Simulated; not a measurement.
# F6BaMnCs2, PBE: a self-consistent calculation at fixed positions

Program: an electronic-structure code (development build), plane waves with its own PAW datasets. The cell is a known structure type with other elements put in, at an estimated volume. It was generated, and needn't be a real material.

## Input

Lengths are in Å, energies in eV and positions fractional. Keys for the starting density, mixing and convergence are left out.

```yaml
crystal:
  lattice:
    - [0.0, 4.508979, 4.508979]
    - [4.508979, 0.0, 4.508979]
    - [4.508979, 4.508979, 0.0]
  atoms:
    - { symbol: F, position: [0.785, 0.215, 0.215] }
    - { symbol: F, position: [0.215, 0.785, 0.215] }
    - { symbol: F, position: [0.215, 0.785, 0.785] }
    - { symbol: F, position: [0.785, 0.215, 0.785] }
    - { symbol: F, position: [0.215, 0.215, 0.785] }
    - { symbol: F, position: [0.785, 0.785, 0.215] }
    - { symbol: Ba, position: [0.5, 0.5, 0.5] }
    - { symbol: Mn, position: [0.0, 0.0, 0.0] }
    - { symbol: Cs, position: [0.25, 0.25, 0.25] }
    - { symbol: Cs, position: [0.75, 0.75, 0.75] }
kpoints:
  mp_grid: { grid: [4, 4, 4], shift: [0.0, 0.0, 0.0] }
magnetization:
  spin_polarized: false
scf:
  occupations: { method: fermi_dirac, width: 0.1459 }
  lower_state_search: "off"
hamiltonian:
  pseudopotentials: { kind: paw }
  xc: pbe
basis:
  ecutwfc: 420
```

## Result

- Free energy: -26050.0581 eV per cell, -2605.0058 eV per atom (its zero depends on the PAW datasets)
- Energy extrapolated to zero smearing: -26049.8635 eV per cell
- Valence electrons: 85
- k-points at the start of the run: 8
- Spin: not polarised

Electrons near each atom are the smooth valence density's integral over a sphere (radii in Å: F 0.96, Ba 1.40, Mn 1.40, Cs 1.40). The spheres may overlap, only waves up to 11 Å⁻¹ are summed, and the values aren't ionic charges.

| Atom | Electrons |
|---|---|
| F 1 | 6.72 |
| F 2 | 6.72 |
| F 3 | 6.72 |
| F 4 | 6.72 |
| F 5 | 6.72 |
| F 6 | 6.72 |
| Ba 7 | 7.44 |
| Mn 8 | 15.40 |
| Cs 9 | 6.71 |
| Cs 10 | 6.71 |

Long-wave Fourier components of the smooth valence density, as its integral over the cell times exp(-iG·r), in electrons:

| h k l | d, Å | Re | Im |
|---|---|---|---|
| 0 1 0 | 5.207 | 15.0 | 0.00 |
| 1 0 0 | 5.207 | 15.0 | 0.00 |
| 1 1 1 | 5.207 | 15.0 | 0.00 |
| 0 0 1 | 5.207 | 15.0 | 0.00 |
| 0 1 1 | 4.509 | 21.7 | 0.00 |
| 1 0 1 | 4.509 | 21.7 | 0.00 |
| 1 1 0 | 4.509 | 21.7 | 0.00 |
| 1 -1 0 | 3.188 | 12.1 | 0.00 |
| 1 2 1 | 3.188 | 12.1 | 0.00 |
| 2 1 1 | 3.188 | 12.1 | 0.00 |
| 0 1 -1 | 3.188 | 12.1 | 0.00 |
| 1 0 -1 | 3.188 | 12.1 | 0.00 |
| 1 1 2 | 3.188 | 12.1 | 0.00 |
| 0 2 1 | 2.719 | 5.06 | 0.00 |

This state isn't known to be the ground state.
